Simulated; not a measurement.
# Rh6P4Ti, r2SCAN: a self-consistent calculation at fixed positions

Program: an electronic-structure code (development build), plane waves with its own PAW datasets. The cell is a known structure type with other elements put in, then strained and with its atoms displaced. It was generated, and needn't be a real material.

## Input

Lengths are in Å, energies in eV and positions fractional. Keys for the starting density, mixing and convergence are left out.

```yaml
crystal:
  lattice:
    - [3.33663, 6.042344, 0.113781]
    - [-3.177122, 5.950251, 0.16832]
    - [-0.027304, 0.08154, 3.50522]
  atoms:
    - { symbol: Rh, position: [0.214337, 0.590653, 0.482018] }
    - { symbol: Rh, position: [0.606758, 0.178436, 0.552874] }
    - { symbol: Rh, position: [0.198843, 0.173413, 0.480278] }
    - { symbol: Rh, position: [0.55154, 0.902221, 0.006002] }
    - { symbol: Rh, position: [0.933551, 0.539824, 0.002526] }
    - { symbol: Rh, position: [0.544221, 0.51793, 0.00928] }
    - { symbol: P, position: [0.332525, 0.326885, 0.96738] }
    - { symbol: Ti, position: [0.999556, 0.000583, 0.988958] }
    - { symbol: P, position: [0.816408, 0.349787, 0.475625] }
    - { symbol: P, position: [0.374341, 0.827002, 0.476158] }
    - { symbol: P, position: [0.830525, 0.808561, 0.503537] }
kpoints:
  mp_grid: { grid: [3, 3, 5], shift: [0.0, 0.0, 0.0] }
magnetization:
  spin_polarized: false
scf:
  occupations: { method: gaussian, width: 0.1169 }
  lower_state_search: "off"
hamiltonian:
  pseudopotentials: { kind: paw }
  xc: r2scan
basis:
  ecutwfc: 500
```

## Result

- Free energy: -44038.1791 eV per cell, -4003.4708 eV per atom (its zero depends on the PAW datasets)
- Energy extrapolated to zero smearing: -44038.1584 eV per cell
- Valence electrons: 134
- k-points at the start of the run: 23
- Spin: not polarised

Electrons near each atom are the smooth valence density's integral over a sphere (radii in Å: Rh 1.40, P 1.39, Ti 1.40). The spheres may overlap, only waves up to 11 Å⁻¹ are summed, and the values aren't ionic charges.

| Atom | Electrons |
|---|---|
| Rh 1 | 17.05 |
| Rh 2 | 17.22 |
| Rh 3 | 17.23 |
| Rh 4 | 17.07 |
| Rh 5 | 16.95 |
| Rh 6 | 16.87 |
| P 7 | 5.95 |
| Ti 8 | 10.83 |
| P 9 | 5.47 |
| P 10 | 6.06 |
| P 11 | 5.82 |

Long-wave Fourier components of the smooth valence density, as its integral over the cell times exp(-iG·r), in electrons:

| h k l | d, Å | Re | Im |
|---|---|---|---|
| 1 1 0 | 5.990 | -8.48 | 4.62 |
| 1 0 0 | 5.789 | -9.40 | -3.67 |
| 0 1 0 | 5.655 | -6.78 | -4.15 |
| 0 0 1 | 3.502 | 4.16 | 0.13 |
| 2 1 0 | 3.447 | -7.28 | -2.37 |
| 1 2 0 | 3.362 | -6.99 | -6.55 |
| 1 -1 0 | 3.256 | -3.85 | 1.35 |
| 1 1 1 | 3.087 | -8.22 | -16.9 |
| 0 1 1 | 3.028 | -3.49 | 22.4 |
| 1 0 1 | 3.006 | -6.46 | 19.4 |
| 2 2 0 | 2.995 | 12.2 | 18.2 |
| 1 0 -1 | 2.986 | 1.44 | 23.7 |
| 1 1 -1 | 2.963 | 1.04 | -19.2 |
| 0 1 -1 | 2.929 | -9.83 | 16.5 |

This state isn't known to be the ground state.
